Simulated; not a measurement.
# Se2CrK, HSE06: a self-consistent calculation at fixed positions

Program: an electronic-structure code (development build), plane waves with its own PAW datasets. The cell is strained, with displaced atoms. It was generated, and needn't be a real material.

## Input

Lengths are in Å, energies in eV and positions fractional. Keys for the starting density, mixing and convergence are left out.

```yaml
crystal:
  lattice:
    - [-0.042588, 3.82827, -0.062708]
    - [3.207246, -1.951021, -0.018881]
    - [-0.968957, 2.048361, -7.368873]
  atoms:
    - { symbol: Se, position: [0.86955, 0.770628, 0.184509] }
    - { symbol: Se, position: [0.199502, 0.332764, 0.820986] }
    - { symbol: Cr, position: [0.510847, 0.041142, 0.998139] }
    - { symbol: K, position: [0.978583, 0.503035, 0.496352] }
kpoints:
  mp_grid: { grid: [3, 3, 1], shift: [0, 0, 0] }
magnetization:
  spin_polarized: false
scf:
  occupations: { method: cold, width: 0.0784 }
hamiltonian:
  pseudopotentials: { kind: paw }
  xc: hse06
basis:
  ecutwfc: 420
```

## Result

The hybrid ran on the mesh above. Its free energy and density were then corrected to a 6×6×3 mesh, by adding the change that a PBE run showed between the two meshes.

- Free energy: -15857.1408 eV per cell, -3964.2852 eV per atom (its zero depends on the PAW datasets)
- Valence electrons: 55
- k-points at the start of the run: 5
- Spin: not polarised

Electrons near each atom are the smooth valence density's integral over a sphere (radii in Å: Se 1.40, Cr 1.40, K 1.40). The spheres may overlap, only waves up to 11 Å⁻¹ are summed, and the values aren't ionic charges.

| Atom | Electrons |
|---|---|
| Se 1 | 15.22 |
| Se 2 | 15.20 |
| Cr 3 | 13.37 |
| K 4 | 7.90 |

Long-wave Fourier components of the smooth valence density, as its integral over the cell times exp(-iG·r), in electrons:

| h k l | d, Å | Re | Im |
|---|---|---|---|
| 0 0 1 | 7.348 | 17.4 | -0.25 |
| 0 0 2 | 3.674 | 0.20 | 1.07 |
| 1 -1 1 | 3.283 | -11.1 | -1.64 |
| 1 0 0 | 3.191 | 6.96 | -1.12 |
| 0 1 0 | 3.166 | -0.16 | -0.95 |
| 1 -1 0 | 3.163 | 2.04 | -0.83 |
| 1 0 1 | 3.152 | 7.05 | -5.53 |
| 0 1 -1 | 3.033 | -6.28 | 3.79 |
| 1 -1 2 | 2.856 | -34.4 | -4.41 |
| 0 1 1 | 2.796 | 29.3 | -7.82 |
| 1 0 -1 | 2.744 | -24.8 | 2.49 |
| 1 0 2 | 2.672 | 1.97 | -0.40 |
| 1 -1 -1 | 2.634 | 14.0 | 1.32 |
| 0 1 -2 | 2.543 | -7.67 | 1.37 |

A later search on this cell and these settings reached a state 53 meV per atom lower, so the state above isn't the ground state.
